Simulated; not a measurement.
# K2Er2Te4, PBE +U: a self-consistent calculation at fixed positions

Program: an electronic-structure code (development build), plane waves with its own PAW datasets. The cell matches entry 2000778 of the Crystallography Open Database, at 0.978 times its volume per atom.

## Input

Lengths are in Å, energies in eV and positions fractional. Keys for the starting density, mixing and convergence are left out.

```yaml
crystal:
  lattice:
    - [2.18870757, 1.26365354, 8.03022414]
    - [-4.37741514, 2.52730708, 16.06044827]
    - [0.0, -2.52729715, 8.03022414]
  atoms:
    - { symbol: K, position: [0.5, 0.25, 0.5], spin: 0.0 }
    - { symbol: K, position: [0.5, 0.75, 0.5], spin: 0.0 }
    - { symbol: Er, position: [0.0, 0.0, 0.0], spin: 3.0 }
    - { symbol: Er, position: [0.0, 0.5, 0.0], spin: -3.0 }
    - { symbol: Te, position: [0.26353, 0.131765, 0.26353], spin: 0.0 }
    - { symbol: Te, position: [0.26353, 0.631765, 0.26353], spin: 0.0 }
    - { symbol: Te, position: [0.73647, 0.368235, 0.73647], spin: 0.0 }
    - { symbol: Te, position: [0.73647, 0.868235, 0.73647], spin: 0.0 }
kpoints:
  mp_grid: { grid: [5, 3, 5], shift: [0.0, 0.0, 0.0] }
magnetization:
  spin_polarized: true
scf:
  occupations: { method: fermi_dirac }
hamiltonian:
  pseudopotentials: { kind: paw }
  xc: pbe
  hubbard:
    projectors: all-electron-ortho-atomic
    sites: [{ species: Er, l: f, u_eff: 6.5 }]
basis:
  ecutwfc: 420
```

## Result

- Free energy: -55179.2010 eV per cell, -6897.4001 eV per atom (its zero depends on the PAW datasets)
- Energy extrapolated to zero smearing: -55179.1986 eV per cell
- Valence electrons: 126
- k-points at the start of the run: 38 (the crystal's symmetry wasn't imposed)
- Spin: collinear
- Total spin moment of the cell: about 0.0 μB

Electrons near each atom are the smooth valence density's integral over a sphere (radii in Å: K 1.40, Er 1.40, Te 1.40). The spheres may overlap, only waves up to 11 Å⁻¹ are summed, and the values aren't ionic charges. The spin moments are the program's own, from other spheres that don't overlap.

| Atom | Electrons | Spin moment, μB |
|---|---|---|
| K 1 | 7.85 | 0.00 |
| K 2 | 7.85 | 0.00 |
| Er 3 | 19.74 | 3.00 |
| Er 4 | 19.74 | -3.00 |
| Te 5 | 14.26 | 0.00 |
| Te 6 | 14.26 | 0.00 |
| Te 7 | 14.26 | 0.00 |
| Te 8 | 14.26 | 0.00 |

Long-wave Fourier components of the smooth valence density, as its integral over the cell times exp(-iG·r), in electrons:

| h k l | d, Å | Re | Im |
|---|---|---|---|
| 1 2 1 | 8.030 | 39.4 | 0.00 |
| 2 4 2 | 4.015 | 5.03 | 0.00 |
| 1 0 0 | 3.745 | 16.6 | 0.00 |
| 0 2 0 | 3.745 | 16.6 | 0.00 |
| 0 0 1 | 3.745 | 16.6 | 0.00 |
| 1 0 1 | 3.616 | 0.42 | 0.00 |
| 0 2 1 | 3.616 | 0.42 | 0.00 |
| 1 2 0 | 3.616 | 0.42 | 0.00 |
| 2 2 1 | 3.208 | 78.2 | 0.00 |
| 1 4 1 | 3.208 | 78.2 | 0.00 |
| 1 2 2 | 3.208 | 78.2 | 0.00 |
| 2 4 1 | 2.979 | 3.01 | 0.00 |
| 2 2 2 | 2.979 | 3.00 | 0.00 |
| 1 4 2 | 2.979 | 3.01 | 0.00 |

This state isn't known to be the ground state. An open f shell has many self-consistent states, and a run often ends in a higher one.
